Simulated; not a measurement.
# Cd4P6Cu2, r2SCAN +U: a self-consistent calculation at fixed positions

Program: an electronic-structure code (development build), plane waves with its own PAW datasets. The cell is a known structure type with other elements put in, then strained and with its atoms displaced. It was generated, and needn't be a real material.

## Input

Lengths are in Å, energies in eV and positions fractional. Keys for the starting density, mixing and convergence are left out.

```yaml
crystal:
  lattice:
    - [3.874195, 4.402286, -0.004547]
    - [3.836466, -4.368967, 0.015966]
    - [1.186412, 0.021448, -6.889858]
  atoms:
    - { symbol: Cd, position: [0.137535, 0.860317, 0.000252] }
    - { symbol: Cd, position: [0.852295, 0.127281, 0.490261] }
    - { symbol: Cd, position: [0.649481, 0.33744, 0.910401] }
    - { symbol: Cd, position: [0.330163, 0.628848, 0.426568] }
    - { symbol: P, position: [0.191034, 0.099765, 0.65504] }
    - { symbol: P, position: [0.102597, 0.185466, 0.176593] }
    - { symbol: P, position: [0.048122, 0.449915, 0.98676] }
    - { symbol: P, position: [0.42335, 0.042235, 0.456217] }
    - { symbol: P, position: [0.438777, 0.3747, 0.24671] }
    - { symbol: P, position: [0.35173, 0.426925, 0.74315] }
    - { symbol: Cu, position: [0.615964, 0.86583, 0.936561] }
    - { symbol: Cu, position: [0.866327, 0.583764, 0.43488] }
kpoints:
  mp_grid: { grid: [3, 3, 3], shift: [0.5, 0.5, 0.0] }
magnetization:
  spin_polarized: false
scf:
  occupations: { method: fermi_dirac, width: 0.1421 }
  lower_state_search: "off"
hamiltonian:
  pseudopotentials: { kind: paw }
  xc: r2scan
  hubbard:
    projectors: all-electron-ortho-atomic
    sites: [{ species: Cu, l: d, u_eff: 4.03 }]
basis:
  ecutwfc: 500
```

## Result

- Free energy: -50884.3391 eV per cell, -4240.3616 eV per atom (its zero depends on the PAW datasets)
- Energy extrapolated to zero smearing: -50884.2890 eV per cell
- Valence electrons: 148
- k-points at the start of the run: 14
- Spin: not polarised

Electrons near each atom are the smooth valence density's integral over a sphere (radii in Å: Cd 1.40, P 1.39, Cu 1.40). The spheres may overlap, only waves up to 11 Å⁻¹ are summed, and the values aren't ionic charges.

| Atom | Electrons |
|---|---|
| Cd 1 | 18.94 |
| Cd 2 | 18.94 |
| Cd 3 | 19.00 |
| Cd 4 | 19.22 |
| P 5 | 5.21 |
| P 6 | 5.10 |
| P 7 | 5.01 |
| P 8 | 5.14 |
| P 9 | 5.01 |
| P 10 | 4.89 |
| Cu 11 | 18.21 |
| Cu 12 | 18.25 |

Eigenvalues of the Hubbard occupation matrices (for one spin):

- Cu 11 3d: 0.99 0.99 1.00 1.00 1.00
- Cu 12 3d: 0.98 0.99 0.99 1.00 1.00

Long-wave Fourier components of the smooth valence density, as its integral over the cell times exp(-iG·r), in electrons:

| h k l | d, Å | Re | Im |
|---|---|---|---|
| 0 0 1 | 6.892 | -1.24 | -0.73 |
| 1 0 0 | 5.766 | 0.62 | 11.1 |
| 0 1 0 | 5.722 | -2.72 | 8.33 |
| 1 0 1 | 4.737 | -26.3 | -12.2 |
| 0 1 1 | 4.697 | 27.4 | 14.6 |
| 1 -1 0 | 4.386 | -13.9 | 0.59 |
| 1 0 -1 | 4.163 | -5.83 | 9.33 |
| 0 1 -1 | 4.157 | 10.4 | -3.88 |
| 1 1 0 | 3.800 | 24.6 | -0.10 |
| 1 -1 1 | 3.708 | 3.51 | -21.1 |
| 1 -1 -1 | 3.692 | -0.63 | -21.9 |
| 1 1 1 | 3.593 | -1.41 | -0.17 |
| 0 0 2 | 3.446 | 63.1 | 46.2 |
| 1 0 2 | 3.144 | -8.43 | 0.11 |

This state isn't known to be the ground state.
